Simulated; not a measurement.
# Pd4As4Se4, r2SCAN: a self-consistent calculation at fixed positions

Program: an electronic-structure code (development build), plane waves with its own PAW datasets. The cell is disordered. It was generated, and needn't be a real material.

## Input

Lengths are in Å, energies in eV and positions fractional. Keys for the starting density, mixing and convergence are left out.

```yaml
crystal:
  lattice:
    - [5.832016, 0.357482, -0.703546]
    - [0.158948, 5.545585, 0.858476]
    - [0.325284, -0.429008, 7.579428]
  atoms:
    - { symbol: Pd, position: [0.103157, 0.909284, 0.968784] }
    - { symbol: Pd, position: [0.401644, 0.84961, 0.305335] }
    - { symbol: Pd, position: [0.987742, 0.599254, 0.388049] }
    - { symbol: Pd, position: [0.617129, 0.821519, 0.67331] }
    - { symbol: As, position: [0.102583, 0.370069, 0.088731] }
    - { symbol: As, position: [0.71405, 0.659724, 0.03844] }
    - { symbol: As, position: [0.261747, 0.537392, 0.773713] }
    - { symbol: As, position: [0.233922, 0.156444, 0.586262] }
    - { symbol: Se, position: [0.576602, 0.379192, 0.441796] }
    - { symbol: Se, position: [0.848805, 0.357138, 0.747935] }
    - { symbol: Se, position: [0.537302, 0.177887, 0.957079] }
    - { symbol: Se, position: [0.816784, 0.073666, 0.259084] }
kpoints:
  mp_grid: { grid: [3, 3, 3], shift: [0.0, 0.0, 0.0] }
magnetization:
  spin_polarized: false
scf:
  occupations: { method: fermi_dirac }
  lower_state_search: "off"
hamiltonian:
  pseudopotentials: { kind: paw }
  xc: r2scan
basis:
  ecutwfc: 500
```

## Result

- Free energy: -69309.0835 eV per cell, -5775.7570 eV per atom (its zero depends on the PAW datasets)
- Energy extrapolated to zero smearing: -69308.9554 eV per cell
- Valence electrons: 196
- k-points at the start of the run: 14
- Spin: not polarised

Electrons near each atom are the smooth valence density's integral over a sphere (radii in Å: Pd 1.40, As 1.40, Se 1.40). The spheres may overlap, only waves up to 11 Å⁻¹ are summed, and the values aren't ionic charges.

| Atom | Electrons |
|---|---|
| Pd 1 | 17.06 |
| Pd 2 | 17.02 |
| Pd 3 | 17.03 |
| Pd 4 | 17.03 |
| As 5 | 13.83 |
| As 6 | 13.75 |
| As 7 | 13.86 |
| As 8 | 13.73 |
| Se 9 | 14.86 |
| Se 10 | 14.88 |
| Se 11 | 14.87 |
| Se 12 | 14.84 |

Long-wave Fourier components of the smooth valence density, as the integral over the cell of the density times exp(-iG·r), in electrons:

| h k l | d, Å | Re | Im |
|---|---|---|---|
| 0 0 1 | 7.533 | 5.03 | 0.39 |
| 1 0 0 | 5.848 | -0.62 | 6.01 |
| 0 1 0 | 5.570 | -5.14 | -1.23 |
| 1 0 -1 | 4.829 | 6.57 | 6.60 |
| 0 1 1 | 4.720 | 16.4 | -9.55 |
| 1 0 1 | 4.435 | 17.6 | -8.07 |
| 0 1 -1 | 4.271 | 0.18 | 9.57 |
| 1 1 0 | 4.201 | -13.9 | -8.22 |
| 1 -1 0 | 3.884 | -13.8 | -0.17 |
| 0 0 2 | 3.766 | 1.30 | 9.55 |
| 1 1 1 | 3.693 | 8.62 | 1.73 |
| 1 -1 -1 | 3.653 | 6.96 | -9.34 |
| 1 1 -1 | 3.645 | 0.22 | 12.1 |
| 1 0 -2 | 3.301 | -1.60 | -5.41 |

This state isn't known to be the ground state.
